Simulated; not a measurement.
# Ni6F8, PBE: a self-consistent calculation at fixed positions

Program: an electronic-structure code (development build), plane waves with its own PAW datasets. The cell is a known structure type with other elements put in, at an estimated volume. It was generated, and needn't be a real material.

## Input

Lengths are in Å, energies in eV and positions fractional. Keys for the starting density, mixing and convergence are left out.

```yaml
crystal:
  lattice:
    - [0.0, 4.328136, 4.328136]
    - [4.328136, 0.0, 4.328136]
    - [4.328136, 4.328136, 0.0]
  atoms:
    - { symbol: Ni, position: [0.125, 0.125, 0.125], spin: 2.0 }
    - { symbol: Ni, position: [0.875, 0.875, 0.875], spin: 2.0 }
    - { symbol: Ni, position: [0.5, 0.5, 0.5], spin: 2.0 }
    - { symbol: Ni, position: [0.0, 0.5, 0.5], spin: 2.0 }
    - { symbol: Ni, position: [0.5, 0.5, 0.0], spin: 2.0 }
    - { symbol: Ni, position: [0.5, 0.0, 0.5], spin: 2.0 }
    - { symbol: F, position: [0.2628, 0.2628, 0.2628] }
    - { symbol: F, position: [0.2884, 0.7372, 0.7372] }
    - { symbol: F, position: [0.2628, 0.2628, 0.7116] }
    - { symbol: F, position: [0.7372, 0.2884, 0.7372] }
    - { symbol: F, position: [0.7116, 0.2628, 0.2628] }
    - { symbol: F, position: [0.7372, 0.7372, 0.7372] }
    - { symbol: F, position: [0.2628, 0.7116, 0.2628] }
    - { symbol: F, position: [0.7372, 0.7372, 0.2884] }
kpoints:
  mp_grid: { grid: [4, 4, 4], shift: [0.0, 0.0, 0.0] }
magnetization:
  spin_polarized: true
scf:
  occupations: { method: fermi_dirac }
hamiltonian:
  pseudopotentials: { kind: paw }
  xc: pbe
basis:
  ecutwfc: 420
```

## Result

- Free energy: -41496.7549 eV per cell, -2964.0539 eV per atom (its zero depends on the PAW datasets)
- Energy extrapolated to zero smearing: -41496.5557 eV per cell
- Valence electrons: 164
- k-points at the start of the run: 8
- Spin: collinear
- Total spin moment of the cell: about 8.4 μB

Electrons near each atom are the smooth valence density's integral over a sphere (radii in Å: Ni 1.38, F 0.96). The spheres may overlap, only waves up to 11 Å⁻¹ are summed, and the values aren't ionic charges. The spin moments are the program's own, from other spheres that don't overlap.

| Atom | Electrons | Spin moment, μB |
|---|---|---|
| Ni 1 | 17.35 | 1.06 |
| Ni 2 | 17.35 | 1.06 |
| Ni 3 | 17.61 | 1.33 |
| Ni 4 | 17.61 | 1.33 |
| Ni 5 | 17.61 | 1.33 |
| Ni 6 | 17.61 | 1.33 |
| F 7 | 6.74 | 0.09 |
| F 8 | 6.74 | 0.09 |
| F 9 | 6.74 | 0.09 |
| F 10 | 6.74 | 0.09 |
| F 11 | 6.74 | 0.09 |
| F 12 | 6.74 | 0.09 |
| F 13 | 6.74 | 0.09 |
| F 14 | 6.74 | 0.09 |

Long-wave Fourier components of the smooth valence density, as its integral over the cell times exp(-iG·r), in electrons:

| h k l | d, Å | Re | Im |
|---|---|---|---|
| 0 0 1 | 4.998 | -15.4 | 0.00 |
| 0 1 0 | 4.998 | -15.4 | 0.00 |
| 1 0 0 | 4.998 | -15.4 | 0.00 |
| 1 1 1 | 4.998 | 15.4 | 0.00 |
| 0 1 -1 | 3.061 | 28.5 | 0.00 |
| 1 0 -1 | 3.061 | 28.5 | 0.00 |
| 1 1 2 | 3.061 | -28.5 | 0.00 |
| 1 2 1 | 3.061 | -28.5 | 0.00 |
| 1 -1 0 | 3.061 | 28.5 | 0.00 |
| 2 1 1 | 3.061 | -28.5 | 0.00 |
| 0 1 2 | 2.610 | -41.6 | 0.00 |
| 0 2 1 | 2.610 | -41.6 | 0.00 |
| 1 0 2 | 2.610 | -41.6 | 0.00 |
| 1 1 -1 | 2.610 | 41.6 | 0.00 |

This state isn't known to be the ground state.
